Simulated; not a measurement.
# NdK2C2O6, PBE: a self-consistent calculation at fixed positions

Program: an electronic-structure code (development build), plane waves with its own PAW datasets. The cell is a known structure type with other elements put in, then strained and with its atoms displaced. It was generated, and needn't be a real material.

## Input

Lengths are in Å, energies in eV and positions fractional. Keys for the starting density, mixing and convergence are left out.

```yaml
crystal:
  lattice:
    - [2.666422, 4.631192, 0.022557]
    - [-2.70266, 4.652114, 0.0121]
    - [0.02382, -3.071971, 6.029207]
  atoms:
    - { symbol: Nd, position: [0.019471, 0.001871, 0.013475] }
    - { symbol: K, position: [0.212399, 0.216785, 0.644444] }
    - { symbol: K, position: [0.776684, 0.796709, 0.363392] }
    - { symbol: C, position: [0.59366, 0.565599, 0.744478] }
    - { symbol: C, position: [0.429326, 0.385797, 0.246756] }
    - { symbol: O, position: [0.69237, 0.294974, 0.733563] }
    - { symbol: O, position: [0.744604, 0.717031, 0.753972] }
    - { symbol: O, position: [0.31251, 0.736921, 0.755108] }
    - { symbol: O, position: [0.3034, 0.695034, 0.249029] }
    - { symbol: O, position: [0.677337, 0.291316, 0.242838] }
    - { symbol: O, position: [0.271584, 0.300428, 0.259082] }
kpoints:
  mp_grid: { grid: [4, 4, 3], shift: [0.0, 0.5, 0.0] }
magnetization:
  spin_polarized: true
scf:
  occupations: { method: fermi_dirac }
hamiltonian:
  pseudopotentials: { kind: paw }
  xc: pbe
basis:
  ecutwfc: 420
```

## Result

- Free energy: -14317.2507 eV per cell, -1301.5682 eV per atom (its zero depends on the PAW datasets)
- Energy extrapolated to zero smearing: -14317.1978 eV per cell
- Valence electrons: 76
- k-points at the start of the run: 24
- Spin: collinear
- Total spin moment of the cell: about 3.9 μB

Electrons near each atom are the smooth valence density's integral over a sphere (radii in Å: Nd 1.40, K 1.40, C 1.06, O 0.95). The spheres may overlap, only waves up to 11 Å⁻¹ are summed, and the values aren't ionic charges. The spin moments are the program's own, from other spheres that don't overlap.

| Atom | Electrons | Spin moment, μB |
|---|---|---|
| Nd 1 | 11.77 | 3.34 |
| K 2 | 7.89 | 0.01 |
| K 3 | 7.89 | 0.01 |
| C 4 | 5.64 | 0.04 |
| C 5 | 6.51 | 0.02 |
| O 6 | 6.01 | 0.00 |
| O 7 | 5.85 | 0.00 |
| O 8 | 5.93 | 0.00 |
| O 9 | 5.82 | -0.01 |
| O 10 | 6.18 | 0.00 |
| O 11 | 6.15 | 0.00 |

Long-wave Fourier components of the smooth valence density, as its integral over the cell times exp(-iG·r), in electrons:

| h k l | d, Å | Re | Im |
|---|---|---|---|
| 0 0 1 | 6.041 | 1.28 | -0.69 |
| 0 1 0 | 4.517 | 0.44 | -0.57 |
| 1 0 0 | 4.495 | -1.56 | -0.96 |
| 1 1 -1 | 4.488 | 1.92 | -0.22 |
| 0 1 -1 | 4.146 | 10.9 | 0.36 |
| 1 1 0 | 4.144 | 10.9 | -0.02 |
| 1 0 -1 | 4.112 | 11.3 | -2.02 |
| 1 0 1 | 3.250 | 2.34 | -0.74 |
| 0 1 1 | 3.250 | 2.24 | 0.84 |
| 1 1 -2 | 3.230 | 2.19 | 1.50 |
| 0 0 2 | 3.020 | -26.5 | -1.66 |
| 1 1 1 | 2.867 | 23.3 | -2.05 |
| 0 1 -2 | 2.861 | 25.9 | 0.92 |
| 1 0 -2 | 2.845 | 24.0 | 0.54 |

This state isn't known to be the ground state. An open f shell has many self-consistent states, and a run often ends in a higher one.
